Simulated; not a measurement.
# BiKS2, PBE: a self-consistent calculation at fixed positions

Program: an electronic-structure code (development build), plane waves with its own PAW datasets. The cell is strained, with displaced atoms. It was generated, and needn't be a real material.

## Input

Lengths are in Å, energies in eV and positions fractional. Keys for the starting density, mixing and convergence are left out.

```yaml
crystal:
  lattice:
    - [2.036556, 3.527038, -0.000307]
    - [-2.035714, 3.526552, -6.5e-05]
    - [-0.000711, -2.35158, 7.263907]
  atoms:
    - { symbol: Bi, position: [0.952991, 0.033411, 0.989154] }
    - { symbol: K, position: [0.452566, 0.529833, 0.50856] }
    - { symbol: S, position: [0.752804, 0.712213, 0.209167] }
    - { symbol: S, position: [0.248504, 0.260487, 0.795188] }
kpoints:
  mp_grid: { grid: [5, 5, 3], shift: [0.0, 0.0, 0.5] }
magnetization:
  spin_polarized: false
scf:
  occupations: { method: fermi_dirac, width: 0.0831 }
  lower_state_search: "off"
hamiltonian:
  pseudopotentials: { kind: paw }
  xc: pbe
basis:
  ecutwfc: 420
```

## Result

- Free energy: -15741.4368 eV per cell, -3935.3592 eV per atom (its zero depends on the PAW datasets)
- Energy extrapolated to zero smearing: -15741.4368 eV per cell
- Valence electrons: 36
- k-points at the start of the run: 38
- Spin: not polarised

Electrons near each atom are the smooth valence density's integral over a sphere (radii in Å: Bi 1.40, K 1.40, S 1.32). The spheres may overlap, only waves up to 11 Å⁻¹ are summed, and the values aren't ionic charges.

| Atom | Electrons |
|---|---|
| Bi 1 | 12.68 |
| K 2 | 7.87 |
| S 3 | 5.30 |
| S 4 | 5.36 |

Long-wave Fourier components of the smooth valence density, as the integral over the cell of the density times exp(-iG·r), in electrons:

| h k l | d, Å | Re | Im |
|---|---|---|---|
| 0 0 1 | 7.264 | 8.02 | 1.23 |
| 0 0 2 | 3.632 | 8.99 | 0.79 |
| 1 0 0 | 3.482 | 3.25 | 0.88 |
| 1 1 -1 | 3.482 | 2.49 | -0.84 |
| 0 1 0 | 3.481 | 2.18 | -0.85 |
| 1 0 -1 | 3.356 | 7.61 | 3.82 |
| 1 1 0 | 3.355 | 7.93 | 0.84 |
| 0 1 -1 | 3.355 | 7.62 | -3.76 |
| 1 1 -2 | 2.961 | 17.4 | 1.22 |
| 1 0 1 | 2.961 | 17.2 | 3.84 |
| 0 1 1 | 2.960 | 17.3 | -1.89 |
| 1 0 -2 | 2.742 | 0.45 | -0.75 |
| 1 1 1 | 2.741 | 0.65 | 0.71 |
| 0 1 -2 | 2.741 | 0.41 | -2.23 |

This state isn't known to be the ground state.
